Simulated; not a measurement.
# Nb4Rb8Se16Ag4, a composed functional: a self-consistent calculation at fixed positions

Program: an electronic-structure code (development build), plane waves with its own PAW datasets. The cell is a slab in vacuum. It was generated, and needn't be a real material.

## Input

Lengths are in Å, energies in eV and positions fractional. Keys for the starting density, mixing and convergence are left out.

```yaml
crystal:
  lattice:
    - [6.037051, 0.0, 0.0]
    - [3.025883, -6.878454, 0.0]
    - [0.0, 0.0, 38.4874574]
  atoms:
    - { symbol: Nb, position: [0.281352, 0.238848, 0.26242866], spin: 1.0 }
    - { symbol: Nb, position: [0.708497, 0.242225, 0.57931374], spin: 1.0 }
    - { symbol: Nb, position: [0.234372, 0.776107, 0.42600136], spin: 1.0 }
    - { symbol: Nb, position: [0.709485, 0.762345, 0.73226231], spin: 1.0 }
    - { symbol: Rb, position: [0.25032, 0.734914, 0.31088996] }
    - { symbol: Rb, position: [0.746011, 0.752422, 0.62259507] }
    - { symbol: Rb, position: [0.712946, 0.765574, 0.22085117] }
    - { symbol: Rb, position: [0.272619, 0.738056, 0.53426186] }
    - { symbol: Rb, position: [0.275821, 0.264306, 0.38188586] }
    - { symbol: Rb, position: [0.753372, 0.19452, 0.68981947] }
    - { symbol: Rb, position: [0.744664, 0.247931, 0.46471341] }
    - { symbol: Rb, position: [0.237639, 0.240544, 0.77914883] }
    - { symbol: Se, position: [0.530609, 0.05323, 0.30211346] }
    - { symbol: Se, position: [0.070494, 0.04185, 0.61965514] }
    - { symbol: Se, position: [0.926147, 0.441491, 0.30024504] }
    - { symbol: Se, position: [0.394035, 0.453123, 0.61774946] }
    - { symbol: Se, position: [0.350671, 0.450422, 0.22714509] }
    - { symbol: Se, position: [0.868646, 0.42091, 0.54745606] }
    - { symbol: Se, position: [0.119051, 0.035738, 0.23045144] }
    - { symbol: Se, position: [0.607269, 0.04274, 0.54851804] }
    - { symbol: Se, position: [0.897993, 0.953966, 0.38079963] }
    - { symbol: Se, position: [0.383458, 0.958579, 0.69927248] }
    - { symbol: Se, position: [0.534945, 0.567538, 0.38512638] }
    - { symbol: Se, position: [0.058759, 0.528409, 0.69810223] }
    - { symbol: Se, position: [0.118817, 0.52366, 0.45909773] }
    - { symbol: Se, position: [0.64336, 0.505593, 0.77383979] }
    - { symbol: Se, position: [0.350107, 0.965362, 0.46170677] }
    - { symbol: Se, position: [0.87326, 0.939459, 0.77144904] }
    - { symbol: Ag, position: [0.750197, 0.237085, 0.26916175] }
    - { symbol: Ag, position: [0.257911, 0.241767, 0.57501211] }
    - { symbol: Ag, position: [0.729226, 0.749803, 0.41998549] }
    - { symbol: Ag, position: [0.237842, 0.730187, 0.73523256] }
kpoints:
  mp_grid: { grid: [3, 3, 1], shift: [0.0, 0.5, 0.0] }
magnetization:
  spin_polarized: true
scf:
  occupations: { method: gaussian, width: 0.0104 }
hamiltonian:
  pseudopotentials: { kind: paw }
  xc: { exchange: r2scan, correlation: pbe }
efield:
  axis: 3
  dipole_correction: true
basis:
  ecutwfc: 500
```

## Result

- Free energy: -162560.4336 eV per cell, -5080.0136 eV per atom (its zero depends on the PAW datasets)
- Energy extrapolated to zero smearing: -162560.4336 eV per cell
- Valence electrons: 456
- k-points at the start of the run: 5
- Spin: collinear, with every site's spin moment under 0.01 μB

Electrons near each atom are the smooth valence density's integral over a sphere (radii in Å: Nb 1.40, Rb 1.40, Se 1.40, Ag 1.40). The spheres may overlap, only waves up to 11 Å⁻¹ are summed, and the values aren't ionic charges.

| Atom | Electrons |
|---|---|
| Nb 1 | 11.72 |
| Nb 2 | 11.72 |
| Nb 3 | 11.36 |
| Nb 4 | 11.33 |
| Rb 5 | 7.47 |
| Rb 6 | 7.48 |
| Rb 7 | 7.47 |
| Rb 8 | 7.46 |
| Rb 9 | 7.47 |
| Rb 10 | 7.48 |
| Rb 11 | 7.47 |
| Rb 12 | 7.48 |
| Se 13 | 15.38 |
| Se 14 | 15.04 |
| Se 15 | 15.14 |
| Se 16 | 15.12 |
| Se 17 | 15.25 |
| Se 18 | 15.35 |
| Se 19 | 15.15 |
| Se 20 | 15.58 |
| Se 21 | 15.04 |
| Se 22 | 15.25 |
| Se 23 | 15.17 |
| Se 24 | 15.08 |
| Se 25 | 15.03 |
| Se 26 | 14.97 |
| Se 27 | 15.25 |
| Se 28 | 15.11 |
| Ag 29 | 18.16 |
| Ag 30 | 18.36 |
| Ag 31 | 18.11 |
| Ag 32 | 18.13 |

Long-wave Fourier components of the smooth valence density, as its integral over the cell times exp(-iG·r), in electrons:

| h k l | d, Å | Re | Im |
|---|---|---|---|
| 0 0 1 | 38.487 | -217 | 1.86 |
| 0 0 2 | 19.244 | -90.4 | -1.95 |
| 0 0 3 | 12.829 | 37.5 | 2.38 |
| 0 0 4 | 9.622 | 77.6 | -2.26 |
| 0 0 5 | 7.697 | 35.8 | -0.57 |
| 0 1 0 | 6.878 | 7.02 | -8.85 |
| 0 1 1 | 6.771 | -32.6 | 2.73 |
| 0 1 -1 | 6.771 | 23.7 | 6.85 |
| 0 1 2 | 6.477 | -41.0 | -2.32 |
| 0 1 -2 | 6.477 | 38.5 | 2.18 |
| 0 0 6 | 6.415 | -135 | 2.06 |
| 0 1 3 | 6.062 | 122 | 7.25 |
| 0 1 -3 | 6.062 | -115 | -2.27 |
| 0 1 4 | 5.596 | -80.4 | -6.25 |

This state isn't known to be the ground state.
